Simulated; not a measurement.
# Be4Ca2N4, PBE: a self-consistent calculation at fixed positions

Program: an electronic-structure code (development build), plane waves with its own PAW datasets. The cell is a known structure type with other elements put in, then strained and with its atoms displaced. It was generated, and needn't be a real material.

## Input

Lengths are in Å, energies in eV and positions fractional. Keys for the starting density, mixing and convergence are left out.

```yaml
crystal:
  lattice:
    - [-2.900429, 2.543153, 3.801683]
    - [2.675708, -2.692245, 3.745383]
    - [2.973584, 2.765401, -3.91267]
  atoms:
    - { symbol: Be, position: [0.866935, 0.363168, 0.233552] }
    - { symbol: Be, position: [0.364879, 0.1265, 0.503493] }
    - { symbol: Be, position: [0.138988, 0.63419, 0.770657] }
    - { symbol: Be, position: [0.627424, 0.86719, 0.504682] }
    - { symbol: Ca, position: [0.251507, 0.252975, 0.005363] }
    - { symbol: Ca, position: [0.751453, 0.752708, 0.000304] }
    - { symbol: "N", position: [0.330978, 0.832963, 0.159185] }
    - { symbol: "N", position: [0.836841, 0.661214, 0.501522] }
    - { symbol: "N", position: [0.661506, 0.162457, 0.830104] }
    - { symbol: "N", position: [0.166327, 0.331554, 0.496569] }
kpoints:
  mp_grid: { grid: [4, 4, 5], shift: [0.0, 0.5, 0.5] }
magnetization:
  spin_polarized: false
scf:
  occupations: { method: fermi_dirac }
  lower_state_search: "off"
hamiltonian:
  pseudopotentials: { kind: paw }
  xc: pbe
basis:
  ecutwfc: 420
```

## Result

- Free energy: -5550.8821 eV per cell, -555.0882 eV per atom (its zero depends on the PAW datasets)
- Energy extrapolated to zero smearing: -5550.8821 eV per cell
- Valence electrons: 48
- k-points at the start of the run: 40
- Spin: not polarised

Electrons near each atom are the smooth valence density's integral over a sphere (radii in Å: Be 1.31, Ca 1.40, N 1.02). The spheres may overlap, only waves up to 11 Å⁻¹ are summed, and the values aren't ionic charges.

| Atom | Electrons |
|---|---|
| Be 1 | 4.08 |
| Be 2 | 4.17 |
| Be 3 | 4.19 |
| Be 4 | 3.97 |
| Ca 5 | 8.46 |
| Ca 6 | 8.46 |
| N 7 | 5.08 |
| N 8 | 5.08 |
| N 9 | 5.10 |
| N 10 | 5.10 |

Long-wave Fourier components of the smooth valence density, as the integral over the cell of the density times exp(-iG·r), in electrons:

| h k l | d, Å | Re | Im |
|---|---|---|---|
| 1 0 -1 | 4.647 | 0.10 | 0.10 |
| 0 1 -1 | 4.420 | 0.61 | 0.14 |
| 0 1 0 | 4.393 | 0.05 | -0.02 |
| 1 0 0 | 4.258 | -0.02 | -0.21 |
| 0 0 1 | 3.913 | 7.86 | -0.10 |
| 1 -1 0 | 3.817 | 7.47 | -0.05 |
| 1 1 -1 | 3.766 | 7.05 | 0.35 |
| 1 -1 -1 | 2.820 | 3.66 | 0.52 |
| 1 1 -2 | 2.813 | -14.6 | -0.29 |
| 2 0 -1 | 2.696 | -14.3 | -0.14 |
| 0 2 -1 | 2.666 | -14.3 | 0.30 |
| 1 -1 1 | 2.652 | 3.75 | -0.17 |
| 1 1 0 | 2.624 | -13.9 | 0.29 |
| 1 0 -2 | 2.439 | 7.99 | -0.37 |

This state isn't known to be the ground state.
